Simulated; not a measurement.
# Cu4Ge2Zr2S8, PBE: a self-consistent calculation at fixed positions

Program: an electronic-structure code (development build), plane waves with its own PAW datasets. The cell is a known structure type with other elements put in, then strained and with its atoms displaced. It was generated, and needn't be a real material.

## Input

Lengths are in Å, energies in eV and positions fractional. Keys for the starting density, mixing and convergence are left out.

```yaml
crystal:
  lattice:
    - [7.311539, -0.197753, 0.192363]
    - [-0.168598, 6.35821, 0.059741]
    - [0.157162, 0.057248, 6.01636]
  atoms:
    - { symbol: Cu, position: [0.232378, 0.173842, 0.496101] }
    - { symbol: Cu, position: [0.257023, 0.824251, 0.998193] }
    - { symbol: Cu, position: [0.75497, 0.17185, 0.49146] }
    - { symbol: Cu, position: [0.742939, 0.813057, 0.978815] }
    - { symbol: Ge, position: [0.002711, 0.322516, 0.002027] }
    - { symbol: Ge, position: [0.491342, 0.680457, 0.493274] }
    - { symbol: Zr, position: [0.016827, 0.666038, 0.480712] }
    - { symbol: Zr, position: [0.513845, 0.355453, 0.999816] }
    - { symbol: S, position: [0.227241, 0.162784, 0.137656] }
    - { symbol: S, position: [0.262259, 0.853069, 0.613851] }
    - { symbol: S, position: [0.779977, 0.158673, 0.148882] }
    - { symbol: S, position: [0.710682, 0.82897, 0.631592] }
    - { symbol: S, position: [0.004492, 0.295044, 0.667071] }
    - { symbol: S, position: [0.503595, 0.687249, 0.158557] }
    - { symbol: S, position: [0.99496, 0.629965, 0.107913] }
    - { symbol: S, position: [0.503439, 0.356251, 0.629084] }
kpoints:
  mp_grid: { grid: [3, 3, 3], shift: [0.5, 0.5, 0.5] }
magnetization:
  spin_polarized: false
scf:
  occupations: { method: fermi_dirac }
  lower_state_search: "off"
hamiltonian:
  pseudopotentials: { kind: paw }
  xc: pbe
basis:
  ecutwfc: 420
```

## Result

- Free energy: -50676.4459 eV per cell, -3167.2779 eV per atom (its zero depends on the PAW datasets)
- Energy extrapolated to zero smearing: -50676.3060 eV per cell
- Valence electrons: 176
- k-points at the start of the run: 14
- Spin: not polarised

Electrons near each atom are the smooth valence density's integral over a sphere (radii in Å: Cu 1.40, Ge 1.40, Zr 1.40, S 1.32). The spheres may overlap, only waves up to 11 Å⁻¹ are summed, and the values aren't ionic charges.

| Atom | Electrons |
|---|---|
| Cu 1 | 19.15 |
| Cu 2 | 18.75 |
| Cu 3 | 18.99 |
| Cu 4 | 19.00 |
| Ge 5 | 14.19 |
| Ge 6 | 14.06 |
| Zr 7 | 10.38 |
| Zr 8 | 10.47 |
| S 9 | 5.69 |
| S 10 | 5.82 |
| S 11 | 5.86 |
| S 12 | 5.81 |
| S 13 | 5.88 |
| S 14 | 5.98 |
| S 15 | 5.83 |
| S 16 | 5.72 |

Long-wave Fourier components of the smooth valence density, as its integral over the cell times exp(-iG·r), in electrons:

| h k l | d, Å | Re | Im |
|---|---|---|---|
| 1 0 0 | 7.296 | 0.99 | -0.95 |
| 0 1 0 | 6.350 | 10.2 | 1.11 |
| 0 0 1 | 6.009 | -0.32 | -0.91 |
| 1 -1 0 | 4.924 | 0.80 | 13.1 |
| 1 0 1 | 4.764 | 4.24 | 0.69 |
| 1 1 0 | 4.666 | 2.20 | -15.3 |
| 1 0 -1 | 4.522 | 7.43 | 3.60 |
| 0 1 1 | 4.411 | -5.63 | 25.3 |
| 0 1 -1 | 4.320 | -2.37 | 23.4 |
| 1 -1 1 | 3.846 | -2.57 | 1.03 |
| 1 1 1 | 3.777 | -5.77 | -3.62 |
| 1 -1 -1 | 3.773 | -2.26 | -5.45 |
| 2 0 0 | 3.648 | -26.1 | -5.59 |
| 1 1 -1 | 3.600 | -5.36 | 0.67 |

This state isn't known to be the ground state.
